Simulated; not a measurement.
# W2P2Se2, PBEsol +U: a self-consistent calculation at fixed positions

Program: an electronic-structure code (development build), plane waves with its own PAW datasets. The cell is a known structure type with other elements put in, at an estimated volume. It was generated, and needn't be a real material.

## Input

Lengths are in Å, energies in eV and positions fractional. Keys for the starting density, mixing and convergence are left out.

```yaml
crystal:
  lattice:
    - [0.0, 0.0, 4.873628]
    - [3.499793, 0.0, 0.0]
    - [1.749896, 6.2323, -2.436814]
  atoms:
    - { symbol: W, position: [0.6188, 0.8812, 0.2376], spin: 1, spin_axis: [0.6341, 0.492, -0.59654] }
    - { symbol: W, position: [0.3812, 0.1188, 0.7624], spin: 1, spin_axis: [0.91262, -0.25614, -0.31862] }
    - { symbol: P, position: [0.221, 0.5, 0.0] }
    - { symbol: P, position: [0.779, 0.5, 0.0] }
    - { symbol: Se, position: [0.211, 0.789, 0.422] }
    - { symbol: Se, position: [0.789, 0.211, 0.578] }
kpoints:
  mp_grid: { grid: [4, 5, 3], shift: [0.0, 0.5, 0.5] }
magnetization:
  noncollinear: true
  spin_orbit: false
scf:
  occupations: { method: fermi_dirac }
hamiltonian:
  pseudopotentials: { kind: paw }
  xc: pbesol
  hubbard:
    projectors: all-electron-ortho-atomic
    sites: [{ species: W, l: d, u_eff: 0.77 }]
basis:
  ecutwfc: 420
```

## Result

- Free energy: -32840.3147 eV per cell, -5473.3858 eV per atom (its zero depends on the PAW datasets)
- Energy extrapolated to zero smearing: -32840.2432 eV per cell
- Valence electrons: 70
- k-points at the start of the run: 60
- Spin: spinor wavefunctions, with every site's spin moment under 0.01 μB

Electrons near each atom are the smooth valence density's integral over a sphere (radii in Å: W 1.40, P 1.39, Se 1.40). The spheres may overlap, only waves up to 11 Å⁻¹ are summed, and the values aren't ionic charges.

| Atom | Electrons |
|---|---|
| W 1 | 12.31 |
| W 2 | 12.31 |
| P 3 | 4.78 |
| P 4 | 4.78 |
| Se 5 | 15.10 |
| Se 6 | 15.10 |

Eigenvalues of the Hubbard occupation matrices (spin and orbital together):

- W 1 5d: 0.45 0.45 0.48 0.48 0.49 0.49 0.53 0.53 0.56 0.56
- W 2 5d: 0.45 0.45 0.48 0.48 0.49 0.49 0.53 0.53 0.56 0.56

Long-wave Fourier components of the smooth valence density, as its integral over the cell times exp(-iG·r), in electrons:

| h k l | d, Å | Re | Im |
|---|---|---|---|
| 0 0 1 | 6.232 | -15.7 | 0.00 |
| 1 0 0 | 4.539 | -7.57 | 0.00 |
| 1 0 -1 | 4.539 | -7.57 | 0.00 |
| 0 1 0 | 3.369 | 13.4 | 0.00 |
| 0 1 1 | 3.369 | 13.4 | 0.00 |
| 1 0 1 | 3.162 | -4.87 | 0.00 |
| 1 0 -2 | 3.162 | -4.87 | 0.00 |
| 0 0 2 | 3.116 | 1.17 | 0.00 |
| 1 1 0 | 2.843 | 6.69 | 0.00 |
| 1 -1 -1 | 2.843 | 6.69 | 0.00 |
| 0 1 -1 | 2.677 | -23.7 | 0.00 |
| 0 1 2 | 2.677 | -23.7 | 0.00 |
| 1 1 -1 | 2.586 | -18.6 | 0.00 |
| 1 -1 0 | 2.586 | -18.6 | 0.00 |

This state isn't known to be the ground state.
